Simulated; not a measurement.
# Ca4Si4Ge4, PBE: a self-consistent calculation at fixed positions

Program: an electronic-structure code (development build), plane waves with its own PAW datasets. The cell is a known structure type with other elements put in, at an estimated volume. It was generated, and needn't be a real material.

## Input

Lengths are in Å, energies in eV and positions fractional. Keys for the starting density, mixing and convergence are left out.

```yaml
crystal:
  lattice:
    - [4.201004, 0.0, 0.0]
    - [-2.100502, 3.638179, 0.0]
    - [0.0, 0.0, 17.216659]
  atoms:
    - { symbol: Ca, position: [0.0, 0.0, 0.25] }
    - { symbol: Ca, position: [0.0, 0.0, 0.75] }
    - { symbol: Si, position: [0.3333, 0.6667, 0.1467] }
    - { symbol: Si, position: [0.6666, 0.3333, 0.6467] }
    - { symbol: Si, position: [0.3333, 0.6667, 0.3533] }
    - { symbol: Si, position: [0.6667, 0.3334, 0.8533] }
    - { symbol: Ge, position: [0.3333, 0.6667, 0.6145] }
    - { symbol: Ge, position: [0.6666, 0.3333, 0.1145] }
    - { symbol: Ge, position: [0.3333, 0.6667, 0.8855] }
    - { symbol: Ge, position: [0.6667, 0.3334, 0.3855] }
    - { symbol: Ca, position: [0.0, 0.0, 0.0] }
    - { symbol: Ca, position: [0.0, 0.0, 0.5] }
kpoints:
  mp_grid: { grid: [5, 5, 1], shift: [0.0, 0.0, 0.5] }
magnetization:
  spin_polarized: false
scf:
  occupations: { method: cold, width: 0.0148 }
  lower_state_search: "off"
hamiltonian:
  pseudopotentials: { kind: paw }
  xc: pbe
basis:
  ecutwfc: 420
```

## Result

- Free energy: -26994.6521 eV per cell, -2249.5543 eV per atom (its zero depends on the PAW datasets)
- Energy extrapolated to zero smearing: -26994.6521 eV per cell
- Valence electrons: 112
- k-points at the start of the run: 9
- Spin: not polarised

Electrons near each atom are the smooth valence density's integral over a sphere (radii in Å: Ca 1.40, Si 1.40, Ge 1.40). The spheres may overlap, only waves up to 11 Å⁻¹ are summed, and the values aren't ionic charges.

| Atom | Electrons |
|---|---|
| Ca 1 | 8.48 |
| Ca 2 | 8.48 |
| Si 3 | 3.33 |
| Si 4 | 3.33 |
| Si 5 | 3.33 |
| Si 6 | 3.33 |
| Ge 7 | 13.03 |
| Ge 8 | 13.03 |
| Ge 9 | 13.03 |
| Ge 10 | 13.03 |
| Ca 11 | 8.44 |
| Ca 12 | 8.44 |

Long-wave Fourier components of the smooth valence density, as its integral over the cell times exp(-iG·r), in electrons:

| h k l | d, Å | Re | Im |
|---|---|---|---|
| 0 0 2 | 8.608 | 3.22 | 0.00 |
| 0 0 4 | 4.304 | -22.8 | 0.00 |
| 1 0 0 | 3.638 | 1.08 | 0.00 |
| 0 1 0 | 3.638 | 1.08 | 0.00 |
| 1 -1 0 | 3.638 | 1.07 | -0.01 |
| 1 0 1 | 3.560 | 19.7 | 0.00 |
| 1 0 -1 | 3.560 | -19.7 | -0.01 |
| 0 1 1 | 3.560 | -19.7 | 0.00 |
| 0 1 -1 | 3.560 | 19.7 | -0.01 |
| 1 -1 1 | 3.560 | -19.7 | -0.01 |
| 1 -1 -1 | 3.560 | 19.7 | 0.01 |
| 1 0 2 | 3.351 | -2.01 | 0.01 |
| 1 0 -2 | 3.351 | -2.00 | -0.01 |
| 0 1 2 | 3.351 | -2.01 | -0.01 |

This state isn't known to be the ground state.
